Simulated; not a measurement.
# BiNaF6, a composed functional: a self-consistent calculation at fixed positions

Program: an electronic-structure code (development build), plane waves with its own PAW datasets. The cell is strained, with displaced atoms. It was generated, and needn't be a real material.

## Input

Lengths are in Å, energies in eV and positions fractional. Keys for the starting density, mixing and convergence are left out.

```yaml
crystal:
  lattice:
    - [5.541743, -0.058371, 0.03443]
    - [-2.821422, 4.755245, 0.061018]
    - [0.06552, -3.067218, 5.016379]
  atoms:
    - { symbol: Bi, position: [0.004557, 0.00787, 0.008225] }
    - { symbol: Na, position: [0.485303, 0.006565, 0.498806] }
    - { symbol: F, position: [0.391743, 0.21389, 0.243296] }
    - { symbol: F, position: [0.019812, 0.423259, 0.237637] }
    - { symbol: F, position: [0.812587, 0.835576, 0.240274] }
    - { symbol: F, position: [0.592511, 0.786907, 0.770417] }
    - { symbol: F, position: [0.968532, 0.575142, 0.76815] }
    - { symbol: F, position: [0.188307, 0.153465, 0.760361] }
kpoints:
  mp_grid: { grid: [4, 5, 4], shift: [0.5, 0.5, 0.0] }
magnetization:
  spin_polarized: false
scf:
  occupations: { method: fermi_dirac }
  lower_state_search: "off"
hamiltonian:
  pseudopotentials: { kind: paw }
  xc: { exchange: { rpbe: 0.28, rpw86: 0.72 }, correlation: pbe }
basis:
  ecutwfc: 420
```

## Result

- Free energy: -18839.8010 eV per cell, -2354.9751 eV per atom (its zero depends on the PAW datasets)
- Energy extrapolated to zero smearing: -18839.8010 eV per cell
- Valence electrons: 66
- k-points at the start of the run: 40
- Spin: not polarised

Electrons near each atom are the smooth valence density's integral over a sphere (radii in Å: Bi 1.40, Na 1.40, F 0.96). The spheres may overlap, only waves up to 11 Å⁻¹ are summed, and the values aren't ionic charges.

| Atom | Electrons |
|---|---|
| Bi 1 | 13.17 |
| Na 2 | 8.14 |
| F 3 | 6.69 |
| F 4 | 6.67 |
| F 5 | 6.69 |
| F 6 | 6.64 |
| F 7 | 6.66 |
| F 8 | 6.69 |

Long-wave Fourier components of the smooth valence density, as the integral over the cell of the density times exp(-iG·r), in electrons:

| h k l | d, Å | Re | Im |
|---|---|---|---|
| 0 0 1 | 5.066 | 6.57 | -0.67 |
| 1 -1 0 | 4.606 | 10.4 | -1.31 |
| 1 0 0 | 4.557 | 10.2 | -1.03 |
| 0 1 -1 | 4.469 | 10.0 | 0.65 |
| 0 1 0 | 4.073 | 15.6 | -0.60 |
| 1 -1 1 | 4.063 | 15.5 | 0.60 |
| 1 0 -1 | 3.969 | 15.3 | 1.63 |
| 1 0 1 | 3.004 | 16.8 | -0.06 |
| 1 -1 -1 | 2.993 | 16.0 | 2.06 |
| 0 1 -2 | 2.914 | 16.8 | 0.15 |
| 2 -1 0 | 2.770 | -0.62 | -0.10 |
| 1 -2 1 | 2.763 | 0.08 | 1.77 |
| 1 1 -1 | 2.713 | -0.55 | -0.72 |
| 0 1 1 | 2.596 | -5.96 | 0.32 |

This state isn't known to be the ground state.
